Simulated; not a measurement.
# Ni2H2, PBE: a self-consistent calculation at fixed positions

Program: an electronic-structure code (development build), plane waves with its own PAW datasets. The cell is a known structure type with other elements put in, then strained and with its atoms displaced. It was generated, and needn't be a real material.

## Input

Lengths are in Å, energies in eV and positions fractional. Keys for the starting density, mixing and convergence are left out.

```yaml
crystal:
  lattice:
    - [1.362397, 2.304366, -0.018163]
    - [-1.383682, 2.316655, -0.034469]
    - [0.026007, -0.048464, 4.198688]
  atoms:
    - { symbol: Ni, position: [0.33683, 0.321614, 0.99694] }
    - { symbol: Ni, position: [0.651576, 0.674845, 0.492932] }
    - { symbol: H, position: [0.385606, 0.312092, 0.387434] }
    - { symbol: H, position: [0.658879, 0.627367, 0.889976] }
kpoints:
  mp_grid: { grid: [8, 7, 4], shift: [0.5, 0.0, 0.5] }
magnetization:
  spin_polarized: false
scf:
  occupations: { method: fermi_dirac }
  lower_state_search: "off"
hamiltonian:
  pseudopotentials: { kind: paw }
  xc: pbe
basis:
  ecutwfc: 420
```

## Result

- Free energy: -11711.0244 eV per cell, -2927.7561 eV per atom (its zero depends on the PAW datasets)
- Energy extrapolated to zero smearing: -11710.9979 eV per cell
- Valence electrons: 38
- k-points at the start of the run: 112
- Spin: not polarised

Electrons near each atom are the smooth valence density's integral over a sphere (radii in Å: Ni 1.38, H 0.66). The spheres may overlap, only waves up to 11 Å⁻¹ are summed, and the values aren't ionic charges.

| Atom | Electrons |
|---|---|
| Ni 1 | 18.24 |
| Ni 2 | 18.24 |
| H 3 | 0.81 |
| H 4 | 0.80 |

Long-wave Fourier components of the smooth valence density, as its integral over the cell times exp(-iG·r), in electrons:

| h k l | d, Å | Re | Im |
|---|---|---|---|
| 0 0 1 | 4.198 | 0.02 | -0.40 |
| 0 1 0 | 2.370 | -11.2 | -0.23 |
| 1 0 0 | 2.351 | -13.7 | -0.38 |
| 1 1 0 | 2.310 | -12.0 | -0.57 |
| 0 0 2 | 2.099 | 21.9 | 2.29 |
| 0 1 -1 | 2.083 | -0.04 | -18.8 |
| 1 0 -1 | 2.053 | 0.59 | -17.6 |
| 1 0 1 | 2.050 | 0.85 | -17.1 |
| 0 1 1 | 2.044 | 0.23 | -18.5 |
| 1 1 -1 | 2.044 | -0.81 | 17.6 |
| 1 1 1 | 2.005 | -0.88 | 17.6 |
| 0 1 -2 | 1.589 | -7.22 | 0.68 |
| 1 1 -2 | 1.571 | -8.75 | 0.27 |
| 1 0 -2 | 1.567 | -8.75 | 0.61 |

This state isn't known to be the ground state.
